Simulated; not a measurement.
# Si2ErPt2, a composed functional +U: a self-consistent calculation at fixed positions

Program: an electronic-structure code (development build), plane waves with its own PAW datasets. The cell is a known structure type with other elements put in, then strained and with its atoms displaced. It was generated, and needn't be a real material.

## Input

Lengths are in Å, energies in eV and positions fractional. Keys for the starting density, mixing and convergence are left out.

```yaml
crystal:
  lattice:
    - [0.067827, 4.282298, -0.07233]
    - [3.994824, 0.067827, 0.005415]
    - [2.025084, 2.258433, -4.641855]
  atoms:
    - { symbol: Si, position: [0.40412, 0.338467, 0.266005] }
    - { symbol: Si, position: [0.643208, 0.617958, 0.757106] }
    - { symbol: Er, position: [0.004058, 0.009694, 0.001706] }
    - { symbol: Pt, position: [0.726805, 0.210257, 0.471506] }
    - { symbol: Pt, position: [0.276681, 0.756129, 0.460173] }
kpoints:
  mp_grid: { grid: [5, 5, 4], shift: [0.0, 0.5, 0.5] }
magnetization:
  spin_polarized: false
scf:
  occupations: { method: methfessel_paxton, width: 0.1173 }
hamiltonian:
  pseudopotentials: { kind: paw }
  xc: { exchange: r2scan, correlation: pbe }
  hubbard:
    projectors: all-electron-ortho-atomic
    sites: [{ species: Er, l: f, u_eff: 3.42 }]
basis:
  ecutwfc: 500
```

## Result

- Free energy: -38444.4366 eV per cell, -7688.8873 eV per atom (its zero depends on the PAW datasets)
- Energy extrapolated to zero smearing: -38444.4370 eV per cell
- Valence electrons: 66
- k-points at the start of the run: 50
- Spin: not polarised

Electrons near each atom are the smooth valence density's integral over a sphere (radii in Å: Si 1.40, Er 1.40, Pt 1.40). The spheres may overlap, only waves up to 11 Å⁻¹ are summed, and the values aren't ionic charges.

| Atom | Electrons |
|---|---|
| Si 1 | 5.01 |
| Si 2 | 3.95 |
| Er 3 | 20.15 |
| Pt 4 | 17.64 |
| Pt 5 | 17.61 |

Eigenvalues of the Hubbard occupation matrices (for one spin):

- Er 3 4f: 0.00 0.91 0.98 0.98 0.99 1.00 1.00

Long-wave Fourier components of the smooth valence density, as its integral over the cell times exp(-iG·r), in electrons:

| h k l | d, Å | Re | Im |
|---|---|---|---|
| 0 0 1 | 4.606 | -10.2 | -6.36 |
| 1 0 1 | 3.933 | 17.5 | 0.62 |
| 1 0 0 | 3.829 | 9.87 | 0.02 |
| 0 1 0 | 3.669 | 17.8 | -0.93 |
| 0 1 1 | 3.659 | 11.1 | -2.24 |
| 1 1 1 | 2.968 | -3.30 | -8.04 |
| 1 -1 0 | 2.873 | -4.88 | 2.35 |
| 1 0 2 | 2.537 | 12.3 | -1.50 |
| 1 1 2 | 2.520 | 28.0 | 7.47 |
| 1 1 0 | 2.471 | 29.3 | 0.59 |
| 1 -1 1 | 2.466 | 30.0 | 2.12 |
| 1 0 -1 | 2.454 | 16.5 | -1.02 |
| 0 1 -1 | 2.438 | 10.1 | -0.13 |
| 0 1 2 | 2.430 | 14.1 | -0.40 |

This state isn't known to be the ground state.
